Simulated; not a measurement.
# RuO5H13C, r2SCAN: a self-consistent calculation at fixed positions

Program: an electronic-structure code (development build), plane waves with its own PAW datasets. The system is an isolated atom, molecule or cluster in a periodic box.

## Input

Lengths are in Å, energies in eV and positions fractional. Keys for the starting density, mixing and convergence are left out.

```yaml
crystal:
  lattice:
    - [16.524947, 0.0, 0.0]
    - [0.0, 16.524947, 0.0]
    - [0.0, 0.0, 16.524947]
  atoms:
    - { symbol: Ru, position: [0.5, 0.5, 0.5] }
    - { symbol: O, position: [0.617477098, 0.5, 0.5] }
    - { symbol: H, position: [0.652696574, 0.5, 0.546959302] }
    - { symbol: H, position: [0.652696574, 0.5, 0.453040698] }
    - { symbol: O, position: [0.5, 0.617477098, 0.5] }
    - { symbol: H, position: [0.5, 0.652696574, 0.546959302] }
    - { symbol: H, position: [0.5, 0.652696574, 0.453040698] }
    - { symbol: O, position: [0.382522902, 0.5, 0.5] }
    - { symbol: H, position: [0.347303426, 0.5, 0.546959302] }
    - { symbol: H, position: [0.347303426, 0.5, 0.453040698] }
    - { symbol: O, position: [0.5, 0.382522902, 0.5] }
    - { symbol: H, position: [0.5, 0.347303426, 0.546959302] }
    - { symbol: H, position: [0.5, 0.347303426, 0.453040698] }
    - { symbol: O, position: [0.5, 0.5, 0.617477098] }
    - { symbol: H, position: [0.5, 0.546959302, 0.652696574] }
    - { symbol: H, position: [0.5, 0.453040698, 0.652696574] }
    - { symbol: C, position: [0.5, 0.5, 0.362576384] }
    - { symbol: H, position: [0.5, 0.562265809, 0.340809295] }
    - { symbol: H, position: [0.553923772, 0.468867096, 0.340809295] }
    - { symbol: H, position: [0.446076228, 0.468867096, 0.340809295] }
kpoints:
  mp_grid: { grid: [1, 1, 1], shift: [0.0, 0.0, 0.0] }
magnetization:
  spin_polarized: false
scf:
  occupations: { method: fermi_dirac }
  lower_state_search: "off"
hamiltonian:
  pseudopotentials: { kind: paw }
  xc: r2scan
basis:
  ecutwfc: 500
```

## Result

- Free energy: -9186.1927 eV per cell, -459.3096 eV per atom (its zero depends on the PAW datasets)
- Energy extrapolated to zero smearing: -9186.1206 eV per cell
- Valence electrons: 63
- k-points at the start of the run: 1
- Spin: not polarised

Electrons near each atom are the smooth valence density's integral over a sphere (radii in Å: Ru 1.40, O 0.95, H 0.66, C 1.06). The spheres may overlap, only waves up to 11 Å⁻¹ are summed, and the values aren't ionic charges.

| Atom | Electrons |
|---|---|
| Ru 1 | 16.16 |
| O 2 | 6.08 |
| H 3 | 1.04 |
| H 4 | 1.04 |
| O 5 | 6.08 |
| H 6 | 1.04 |
| H 7 | 1.04 |
| O 8 | 6.08 |
| H 9 | 1.04 |
| H 10 | 1.04 |
| O 11 | 6.08 |
| H 12 | 1.04 |
| H 13 | 1.03 |
| O 14 | 6.09 |
| H 15 | 1.04 |
| H 16 | 1.04 |
| C 17 | 4.37 |
| H 18 | 0.88 |
| H 19 | 0.88 |
| H 20 | 0.88 |

Long-wave Fourier components of the smooth valence density, as its integral over the cell times exp(-iG·r), in electrons:

| h k l | d, Å | Re | Im |
|---|---|---|---|
| 0 0 1 | 16.525 | -56.4 | 0.15 |
| 0 1 0 | 16.525 | -57.1 | 0.00 |
| 1 0 0 | 16.525 | -57.3 | 0.00 |
| 0 1 1 | 11.685 | 50.9 | -0.08 |
| 0 1 -1 | 11.685 | 50.9 | 0.08 |
| 1 0 1 | 11.685 | 51.0 | -0.17 |
| 1 0 -1 | 11.685 | 51.0 | 0.17 |
| 1 1 0 | 11.685 | 51.6 | -0.02 |
| 1 -1 0 | 11.685 | 51.6 | 0.02 |
| 1 1 1 | 9.541 | -45.8 | 0.13 |
| 1 1 -1 | 9.541 | -45.7 | -0.11 |
| 1 -1 1 | 9.541 | -45.7 | 0.11 |
| 1 -1 -1 | 9.541 | -45.8 | -0.13 |
| 0 0 2 | 8.262 | 41.9 | -1.18 |

This state isn't known to be the ground state.
